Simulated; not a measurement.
# Gd2S4Rb2, r2SCAN +U: a self-consistent calculation at fixed positions

Program: an electronic-structure code (development build), plane waves with its own PAW datasets. The cell is a known structure type with other elements put in, at an estimated volume. It was generated, and needn't be a real material.

## Input

Lengths are in Å, energies in eV and positions fractional. Keys for the starting density, mixing and convergence are left out.

```yaml
crystal:
  lattice:
    - [2.09860693, 1.2116304, 7.52416633]
    - [-2.09860693, 3.6348922, 0.0]
    - [2.09860693, 6.058154, -7.52416633]
  atoms:
    - { symbol: Gd, position: [0.0, 0.5, 0.5], spin: 7.0 }
    - { symbol: Gd, position: [0.5, 0.5, 0.0], spin: 7.0 }
    - { symbol: S, position: [0.4668, 0.2334, 0.7666], spin: 0.0 }
    - { symbol: S, position: [0.9668, 0.2334, 0.2666], spin: 0.0 }
    - { symbol: S, position: [0.0332, 0.7666, 0.7334], spin: 0.0 }
    - { symbol: S, position: [0.5332, 0.7666, 0.2334], spin: 0.0 }
    - { symbol: Rb, position: [0.0, 0.0, 0.0], spin: 0.0 }
    - { symbol: Rb, position: [0.5, 0.0, 0.5], spin: 0.0 }
kpoints:
  mp_grid: { grid: [3, 5, 3], shift: [0.5, 0.5, 0.0] }
magnetization:
  spin_polarized: true
scf:
  occupations: { method: fermi_dirac }
  lower_state_search: full
hamiltonian:
  pseudopotentials: { kind: paw }
  xc: r2scan
  hubbard:
    projectors: all-electron-ortho-atomic
    sites: [{ species: Gd, l: f, u: 6.84, j: 0.83 }]
basis:
  ecutwfc: 500
```

## Result

- Free energy: -28888.2524 eV per cell, -3611.0316 eV per atom (its zero depends on the PAW datasets)
- Energy extrapolated to zero smearing: -28888.2524 eV per cell
- Valence electrons: 78
- k-points at the start of the run: 23 (the crystal's symmetry wasn't imposed)
- Spin: collinear
- Total spin moment of the cell: about 0.0 μB

Electrons near each atom are the smooth valence density's integral over a sphere (radii in Å: Gd 1.40, S 1.32, Rb 1.40). The spheres may overlap, only waves up to 11 Å⁻¹ are summed, and the values aren't ionic charges. The spin moments are the program's own, from other spheres that don't overlap.

| Atom | Electrons | Spin moment, μB |
|---|---|---|
| Gd 1 | 15.52 | -7.03 |
| Gd 2 | 15.52 | 7.03 |
| S 3 | 5.38 | -0.02 |
| S 4 | 5.38 | 0.02 |
| S 5 | 5.38 | 0.02 |
| S 6 | 5.38 | -0.02 |
| Rb 7 | 7.49 | 0.00 |
| Rb 8 | 7.49 | 0.00 |

Long-wave Fourier components of the smooth valence density, as its integral over the cell times exp(-iG·r), in electrons:

| h k l | d, Å | Re | Im |
|---|---|---|---|
| 1 0 -1 | 7.524 | -23.3 | 0.00 |
| 2 0 -2 | 3.762 | 22.9 | 0.00 |
| 0 1 0 | 3.589 | -11.9 | 0.00 |
| 1 0 1 | 3.589 | -11.9 | 0.00 |
| 0 1 2 | 3.589 | -11.9 | 0.00 |
| 1 -1 -1 | 3.460 | 19.7 | 0.00 |
| 0 0 2 | 3.460 | 19.7 | 0.00 |
| 1 1 1 | 3.460 | 19.7 | 0.00 |
| 1 1 -1 | 3.056 | 39.8 | 0.00 |
| 2 0 0 | 3.056 | 39.8 | 0.00 |
| 1 -1 -3 | 3.056 | 39.8 | 0.00 |
| 1 0 -3 | 2.831 | -7.14 | 0.00 |
| 2 -1 -2 | 2.831 | -7.14 | 0.00 |
| 2 1 0 | 2.831 | -7.14 | 0.00 |

This state isn't known to be the ground state.
